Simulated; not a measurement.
# NiH, HSE06: a self-consistent calculation at fixed positions

Program: an electronic-structure code (development build), plane waves with its own PAW datasets. The cell is a known structure type with other elements put in, then strained and with its atoms displaced. It was generated, and needn't be a real material.

## Input

Lengths are in Å, energies in eV and positions fractional. Keys for the starting density, mixing and convergence are left out.

```yaml
crystal:
  lattice:
    - [-0.010495, 2.062482, 2.114636]
    - [2.065129, 0.006436, 2.097704]
    - [2.054184, 2.034606, 0.017381]
  atoms:
    - { symbol: Ni, position: [0.982927, 0.088053, 0.982825] }
    - { symbol: H, position: [0.552248, 0.528939, 0.42255] }
kpoints:
  mp_grid: { grid: [5, 5, 5], shift: [0, 0, 0] }
magnetization:
  spin_polarized: false
scf:
  occupations: { method: fermi_dirac }
hamiltonian:
  pseudopotentials: { kind: paw }
  xc: hse06
basis:
  ecutwfc: 420
```

## Result

The hybrid ran on the mesh above. Its free energy and density were then corrected to a 7×7×7 mesh, by adding the change that a PBE run showed between the two meshes.

- Free energy: -5852.8578 eV per cell, -2926.4289 eV per atom (its zero depends on the PAW datasets)
- Valence electrons: 19
- k-points at the start of the run: 63
- Spin: not polarised

Electrons near each atom are the smooth valence density's integral over a sphere (radii in Å: Ni 1.38, H 0.66). The spheres may overlap, only waves up to 11 Å⁻¹ are summed, and the values aren't ionic charges.

| Atom | Electrons |
|---|---|
| Ni 1 | 17.36 |
| H 2 | 0.57 |

Long-wave Fourier components of the smooth valence density, as its integral over the cell times exp(-iG·r), in electrons:

| h k l | d, Å | Re | Im |
|---|---|---|---|
| 1 0 0 | 2.410 | 11.6 | 1.48 |
| 1 1 1 | 2.394 | 10.9 | -4.00 |
| 0 1 0 | 2.384 | 9.73 | -6.24 |
| 0 0 1 | 2.367 | 11.5 | 1.04 |
| 1 1 0 | 2.097 | 10.3 | -4.93 |
| 0 1 1 | 2.065 | 10.1 | -4.54 |
| 1 0 1 | 2.045 | 10.9 | 2.36 |
| 2 1 1 | 1.476 | 7.75 | -1.85 |
| 1 2 1 | 1.472 | 5.06 | -6.06 |
| 1 0 -1 | 1.471 | 7.87 | -0.15 |
| 1 -1 0 | 1.461 | 6.24 | 4.67 |
| 0 1 -1 | 1.452 | 6.16 | -4.79 |
| 1 1 2 | 1.446 | 7.53 | -1.64 |
| 2 1 0 | 1.267 | 5.79 | -1.97 |

This state isn't known to be the ground state.
